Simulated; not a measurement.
# Mn2F7, r2SCAN: a self-consistent calculation at fixed positions

Program: an electronic-structure code (development build), plane waves with its own PAW datasets. The cell is a crystal's, with a point defect. It was generated, and needn't be a real material.

## Input

Lengths are in Å, energies in eV and positions fractional. Keys for the starting density, mixing and convergence are left out.

```yaml
crystal:
  lattice:
    - [-2.005156, 6.01704, 3.990477]
    - [4.010402, 1.4e-05, 2.4e-05]
    - [2.005185, 2.005928, -3.990837]
  atoms:
    - { symbol: Mn, position: [0.00633, 0.002164, 0.015298], spin: 4.5 }
    - { symbol: Mn, position: [0.49595, 0.979743, 0.496686], spin: 4.5 }
    - { symbol: F, position: [0.241063, 0.014142, 0.247883], spin: 0.0 }
    - { symbol: F, position: [0.751672, 0.012258, 0.741183], spin: 0.0 }
    - { symbol: F, position: [0.995355, 0.514305, 0.998216], spin: 0.0 }
    - { symbol: F, position: [0.493917, 0.506745, 0.490302], spin: 0.0 }
    - { symbol: F, position: [0.619693, 0.221027, 0.156122], spin: 0.0 }
    - { symbol: F, position: [0.386648, 0.767453, 0.845812], spin: 0.0 }
    - { symbol: F, position: [0.884209, 0.750599, 0.357201], spin: 0.0 }
kpoints:
  mp_grid: { grid: [3, 5, 4], shift: [0.5, 0.0, 0.5] }
magnetization:
  spin_polarized: true
scf:
  occupations: { method: fermi_dirac, width: 0.0205 }
hamiltonian:
  pseudopotentials: { kind: paw }
  xc: r2scan
basis:
  ecutwfc: 500
```

## Result

- Free energy: -13477.4568 eV per cell, -1497.4952 eV per atom (its zero depends on the PAW datasets)
- Energy extrapolated to zero smearing: -13477.4563 eV per cell
- Valence electrons: 79
- k-points at the start of the run: 30
- Spin: collinear
- Total spin moment of the cell: about 7.0 μB

Electrons near each atom are the smooth valence density's integral over a sphere (radii in Å: Mn 1.40, F 0.96). The spheres may overlap, only waves up to 11 Å⁻¹ are summed, and the values aren't ionic charges. The spin moments are the program's own, from other spheres that don't overlap.

| Atom | Electrons | Spin moment, μB |
|---|---|---|
| Mn 1 | 14.46 | 3.21 |
| Mn 2 | 14.84 | 2.82 |
| F 3 | 6.72 | 0.01 |
| F 4 | 6.66 | -0.04 |
| F 5 | 6.70 | 0.01 |
| F 6 | 6.70 | -0.01 |
| F 7 | 6.65 | 0.03 |
| F 8 | 6.68 | 0.05 |
| F 9 | 6.61 | -0.09 |

Long-wave Fourier components of the smooth valence density, as its integral over the cell times exp(-iG·r), in electrons:

| h k l | d, Å | Re | Im |
|---|---|---|---|
| 1 0 0 | 7.168 | -4.70 | 3.86 |
| 0 0 1 | 4.435 | 2.96 | -6.80 |
| 1 0 -1 | 3.991 | 29.4 | 1.86 |
| 1 0 1 | 3.584 | 23.7 | -6.88 |
| 2 0 0 | 3.584 | 23.8 | 5.83 |
| 0 1 0 | 3.583 | 23.6 | 7.14 |
| 1 -1 -1 | 3.583 | 23.9 | 5.33 |
| 0 1 1 | 3.500 | -4.44 | -6.17 |
| 1 -1 0 | 3.500 | -4.67 | -3.23 |
| 1 1 0 | 2.974 | 2.93 | 2.50 |
| 2 -1 -1 | 2.974 | 4.74 | 5.19 |
| 2 0 -1 | 2.966 | 6.21 | -3.09 |
| 1 1 1 | 2.836 | 13.8 | 0.86 |
| 2 -1 0 | 2.836 | 14.1 | -5.60 |

This state isn't known to be the ground state.
